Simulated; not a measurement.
# H8Ru2Mg4, a composed functional: a self-consistent calculation at fixed positions

Program: an electronic-structure code (development build), plane waves with its own PAW datasets. The cell is disordered. It was generated, and needn't be a real material.

## Input

Lengths are in Å, energies in eV and positions fractional. Keys for the starting density, mixing and convergence are left out.

```yaml
crystal:
  lattice:
    - [4.650931, 0.050516, 0.513274]
    - [0.246537, 5.8095, -0.305595]
    - [0.860727, -0.627583, 5.889834]
  atoms:
    - { symbol: H, position: [0.578819, 0.280617, 0.217237] }
    - { symbol: H, position: [0.925811, 0.729516, 0.040782] }
    - { symbol: H, position: [0.569434, 0.554135, 0.719738] }
    - { symbol: H, position: [0.922058, 0.940037, 0.986676] }
    - { symbol: Ru, position: [0.825775, 0.225227, 0.833461] }
    - { symbol: Ru, position: [0.997921, 0.025326, 0.324972] }
    - { symbol: H, position: [0.439086, 0.912163, 0.464932] }
    - { symbol: H, position: [0.227888, 0.59127, 0.573994] }
    - { symbol: H, position: [0.216825, 0.783601, 0.487807] }
    - { symbol: H, position: [0.827979, 0.726053, 0.721818] }
    - { symbol: Mg, position: [0.692447, 0.607185, 0.352142] }
    - { symbol: Mg, position: [0.241105, 0.397315, 0.082312] }
    - { symbol: Mg, position: [0.382687, 0.895349, 0.856651] }
    - { symbol: Mg, position: [0.404924, 0.258825, 0.568191] }
kpoints:
  mp_grid: { grid: [4, 3, 3], shift: [0.5, 0.5, 0.5] }
magnetization:
  spin_polarized: false
scf:
  occupations: { method: fermi_dirac }
  lower_state_search: "off"
hamiltonian:
  pseudopotentials: { kind: paw }
  xc: { exchange: pbe, correlation: pbe }
basis:
  ecutwfc: 420
```

## Result

- Free energy: -19571.5504 eV per cell, -1397.9679 eV per atom (its zero depends on the PAW datasets)
- Energy extrapolated to zero smearing: -19571.4513 eV per cell
- Valence electrons: 80
- k-points at the start of the run: 18
- Spin: not polarised

Electrons near each atom are the smooth valence density's integral over a sphere (radii in Å: H 0.66, Ru 1.40, Mg 1.40). The spheres may overlap, only waves up to 11 Å⁻¹ are summed, and the values aren't ionic charges.

| Atom | Electrons |
|---|---|
| H 1 | 0.59 |
| H 2 | 0.55 |
| H 3 | 0.58 |
| H 4 | 0.58 |
| Ru 5 | 14.83 |
| Ru 6 | 14.79 |
| H 7 | 0.61 |
| H 8 | 0.61 |
| H 9 | 0.55 |
| H 10 | 0.52 |
| Mg 11 | 8.95 |
| Mg 12 | 8.97 |
| Mg 13 | 8.91 |
| Mg 14 | 9.14 |

Long-wave Fourier components of the smooth valence density, as its integral over the cell times exp(-iG·r), in electrons:

| h k l | d, Å | Re | Im |
|---|---|---|---|
| 0 1 0 | 5.734 | 8.19 | -15.9 |
| 0 0 1 | 5.714 | -0.49 | -0.25 |
| 1 0 0 | 4.513 | 3.00 | 1.05 |
| 0 1 -1 | 4.436 | -9.93 | -5.76 |
| 1 0 1 | 4.098 | 2.03 | -13.9 |
| 0 1 1 | 3.746 | 6.40 | 0.21 |
| 1 1 0 | 3.709 | 10.2 | -5.99 |
| 1 -1 0 | 3.403 | 9.85 | 2.61 |
| 1 -1 1 | 3.399 | -17.2 | -12.5 |
| 1 1 1 | 3.273 | 1.85 | -0.36 |
| 1 0 -1 | 3.164 | 3.92 | 6.31 |
| 1 1 -1 | 2.972 | -2.19 | -1.57 |
| 0 2 0 | 2.867 | -2.57 | 1.84 |
| 0 0 2 | 2.857 | -4.51 | 16.5 |

This state isn't known to be the ground state.
